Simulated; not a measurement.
# VF6, PBE: a self-consistent calculation at fixed positions

Program: an electronic-structure code (development build), plane waves with its own PAW datasets. The system is an isolated atom, molecule or cluster in a periodic box.

## Input

Lengths are in Å, energies in eV and positions fractional. Keys for the starting density, mixing and convergence are left out.

```yaml
crystal:
  lattice:
    - [11.366503, 0.0, 0.0]
    - [0.0, 11.366503, 0.0]
    - [0.0, 0.0, 11.366503]
  atoms:
    - { symbol: V, position: [0.5, 0.5, 0.5], spin: 3.27 }
    - { symbol: F, position: [0.670053234, 0.5, 0.5], spin: 0.6 }
    - { symbol: F, position: [0.5, 0.670053234, 0.5], spin: 0.6 }
    - { symbol: F, position: [0.329946766, 0.5, 0.5], spin: 0.6 }
    - { symbol: F, position: [0.5, 0.329946766, 0.5], spin: 0.6 }
    - { symbol: F, position: [0.5, 0.5, 0.670053234], spin: 0.6 }
    - { symbol: F, position: [0.5, 0.5, 0.329946766], spin: 0.6 }
kpoints:
  mp_grid: { grid: [1, 1, 1], shift: [0.0, 0.0, 0.0] }
magnetization:
  spin_polarized: true
scf:
  occupations: { method: gaussian, width: 0.0863 }
  lower_state_search: "off"
hamiltonian:
  pseudopotentials: { kind: paw }
  xc: pbe
basis:
  ecutwfc: 420
```

## Result

- Free energy: -7759.9642 eV per cell, -1108.5663 eV per atom (its zero depends on the PAW datasets)
- Valence electrons: 55
- Spin: collinear
- Total spin moment of the cell: about 1.0 μB

Electrons near each atom are the smooth valence density's integral over a sphere (radii in Å: V 1.40, F 0.96). The spheres may overlap, only waves up to 11 Å⁻¹ are summed, and the values aren't ionic charges. The spin moments are the program's own, from other spheres that don't overlap.

| Atom | Electrons | Spin moment, μB |
|---|---|---|
| V 1 | 12.77 | -0.12 |
| F 2 | 6.52 | 0.18 |
| F 3 | 6.52 | 0.18 |
| F 4 | 6.52 | 0.18 |
| F 5 | 6.52 | 0.18 |
| F 6 | 6.52 | 0.18 |
| F 7 | 6.52 | 0.18 |

Long-wave Fourier components of the smooth valence density, as its integral over the cell times exp(-iG·r), in electrons:

| h k l | d, Å | Re | Im |
|---|---|---|---|
| 0 0 1 | 11.367 | -46.4 | 0.00 |
| 0 1 0 | 11.367 | -46.4 | 0.00 |
| 1 0 0 | 11.367 | -46.4 | 0.00 |
| 0 1 1 | 8.037 | 38.2 | 0.00 |
| 0 1 -1 | 8.037 | 38.2 | 0.00 |
| 1 0 1 | 8.037 | 38.2 | 0.00 |
| 1 0 -1 | 8.037 | 38.2 | 0.00 |
| 1 1 0 | 8.037 | 38.2 | 0.00 |
| 1 -1 0 | 8.037 | 38.2 | 0.00 |
| 1 1 1 | 6.562 | -30.3 | 0.00 |
| 1 1 -1 | 6.562 | -30.3 | 0.00 |
| 1 -1 1 | 6.562 | -30.3 | 0.00 |
| 1 -1 -1 | 6.562 | -30.3 | 0.00 |
| 0 0 2 | 5.683 | 29.8 | 0.00 |

This state isn't known to be the ground state.
